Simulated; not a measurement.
# Zn4Ce2, a composed functional: a self-consistent calculation at fixed positions

Program: an electronic-structure code (development build), plane waves with its own PAW datasets. The cell is strained, with displaced atoms. It was generated, and needn't be a real material.

## Input

Lengths are in Å, energies in eV and positions fractional. Keys for the starting density, mixing and convergence are left out.

```yaml
crystal:
  lattice:
    - [-2.179695, 3.736397, 3.827484]
    - [4.626196, 0.154854, 0.009088]
    - [2.431788, 3.900047, -3.836328]
  atoms:
    - { symbol: Zn, position: [0.199671, 0.153061, 0.906956] }
    - { symbol: Zn, position: [0.595474, 0.156155, 0.282892] }
    - { symbol: Zn, position: [0.775704, 0.827112, 0.102131] }
    - { symbol: Zn, position: [0.414033, 0.83579, 0.731008] }
    - { symbol: Ce, position: [0.794909, 0.523529, 0.71184] }
    - { symbol: Ce, position: [0.214121, 0.45687, 0.28397] }
kpoints:
  mp_grid: { grid: [4, 5, 4], shift: [0.0, 0.0, 0.0] }
magnetization:
  spin_polarized: false
scf:
  occupations: { method: fermi_dirac }
  lower_state_search: "off"
hamiltonian:
  pseudopotentials: { kind: paw }
  xc: { exchange: { slater: 0.46, rpw86: 0.54 }, correlation: vwn5 }
basis:
  ecutwfc: 420
```

## Result

- Free energy: -26402.6088 eV per cell, -4400.4348 eV per atom (its zero depends on the PAW datasets)
- Energy extrapolated to zero smearing: -26402.3451 eV per cell
- Valence electrons: 72
- k-points at the start of the run: 42
- Spin: not polarised

Electrons near each atom are the smooth valence density's integral over a sphere (radii in Å: Zn 1.40, Ce 1.40). The spheres may overlap, only waves up to 11 Å⁻¹ are summed, and the values aren't ionic charges.

| Atom | Electrons |
|---|---|
| Zn 1 | 11.31 |
| Zn 2 | 11.31 |
| Zn 3 | 11.35 |
| Zn 4 | 11.31 |
| Ce 5 | 9.31 |
| Ce 6 | 9.32 |

Long-wave Fourier components of the smooth valence density, as the integral over the cell of the density times exp(-iG·r), in electrons:

| h k l | d, Å | Re | Im |
|---|---|---|---|
| 0 0 1 | 5.415 | 10.1 | -0.40 |
| 1 0 0 | 5.401 | -8.60 | 0.80 |
| 0 1 1 | 4.072 | 0.16 | 0.96 |
| 0 1 0 | 3.964 | 7.40 | 0.08 |
| 1 -1 -1 | 3.950 | 9.88 | 1.73 |
| 1 -1 0 | 3.839 | 0.34 | 1.29 |
| 1 0 -1 | 3.836 | -3.01 | -1.35 |
| 1 0 1 | 3.812 | 14.3 | -0.04 |
| 1 1 1 | 2.827 | 21.3 | -0.71 |
| 0 1 2 | 2.826 | 20.1 | 1.00 |
| 1 1 0 | 2.795 | -14.9 | -1.72 |
| 1 -1 -2 | 2.789 | 16.1 | -0.01 |
| 0 1 -1 | 2.720 | 14.1 | 0.88 |
| 0 0 2 | 2.707 | -16.6 | 0.84 |

This state isn't known to be the ground state. Spin polarisation was switched off, and a magnetic state may lie much lower.
